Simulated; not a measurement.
# F6RbAgCs2, PBE: a self-consistent calculation at fixed positions

Program: an electronic-structure code (development build), plane waves with its own PAW datasets. The cell is a known structure type with other elements put in, then strained and with its atoms displaced. It was generated, and needn't be a real material.

## Input

Lengths are in Å, energies in eV and positions fractional. Keys for the starting density, mixing and convergence are left out.

```yaml
crystal:
  lattice:
    - [0.24811, 4.724381, 4.458938]
    - [4.950873, 0.045219, 4.661828]
    - [4.789178, 4.765576, 0.206914]
  atoms:
    - { symbol: F, position: [0.768211, 0.196302, 0.233283] }
    - { symbol: F, position: [0.147189, 0.77756, 0.259077] }
    - { symbol: F, position: [0.22152, 0.764609, 0.833529] }
    - { symbol: F, position: [0.749279, 0.199293, 0.78777] }
    - { symbol: F, position: [0.251242, 0.231358, 0.774686] }
    - { symbol: F, position: [0.740316, 0.771653, 0.213173] }
    - { symbol: Rb, position: [0.452666, 0.520127, 0.497496] }
    - { symbol: Ag, position: [0.003739, 0.060354, 0.922609] }
    - { symbol: Cs, position: [0.206986, 0.300017, 0.275718] }
    - { symbol: Cs, position: [0.778375, 0.703735, 0.792376] }
kpoints:
  mp_grid: { grid: [4, 4, 4], shift: [0.5, 0.5, 0.5] }
magnetization:
  spin_polarized: false
scf:
  occupations: { method: gaussian, width: 0.1789 }
  lower_state_search: "off"
hamiltonian:
  pseudopotentials: { kind: paw }
  xc: pbe
basis:
  ecutwfc: 420
```

## Result

- Free energy: -27051.3050 eV per cell, -2705.1305 eV per atom (its zero depends on the PAW datasets)
- Energy extrapolated to zero smearing: -27051.2298 eV per cell
- Valence electrons: 88
- k-points at the start of the run: 32
- Spin: not polarised

Electrons near each atom are the smooth valence density's integral over a sphere (radii in Å: F 0.96, Rb 1.40, Ag 1.40, Cs 1.40). The spheres may overlap, only waves up to 11 Å⁻¹ are summed, and the values aren't ionic charges.

| Atom | Electrons |
|---|---|
| F 1 | 6.62 |
| F 2 | 6.63 |
| F 3 | 6.67 |
| F 4 | 6.70 |
| F 5 | 6.73 |
| F 6 | 6.63 |
| Rb 7 | 7.61 |
| Ag 8 | 18.36 |
| Cs 9 | 6.69 |
| Cs 10 | 6.70 |

Long-wave Fourier components of the smooth valence density, as its integral over the cell times exp(-iG·r), in electrons:

| h k l | d, Å | Re | Im |
|---|---|---|---|
| 1 1 1 | 5.545 | 15.6 | 0.21 |
| 0 1 0 | 5.478 | 12.4 | -4.44 |
| 0 0 1 | 5.217 | 15.8 | 6.15 |
| 1 0 0 | 5.159 | 17.7 | -0.76 |
| 0 1 1 | 4.731 | 25.9 | 3.73 |
| 1 0 1 | 4.722 | 22.9 | 7.16 |
| 1 1 0 | 4.444 | 21.1 | 1.38 |
| 1 2 1 | 3.393 | 14.4 | -2.46 |
| 1 1 2 | 3.373 | 14.0 | 7.55 |
| 1 -1 0 | 3.312 | 14.1 | 5.88 |
| 0 1 -1 | 3.237 | 8.64 | -7.40 |
| 2 1 1 | 3.236 | 15.2 | -4.71 |
| 1 0 -1 | 3.104 | 10.3 | -0.67 |
| 1 2 2 | 2.926 | -3.72 | 3.73 |

This state isn't known to be the ground state.
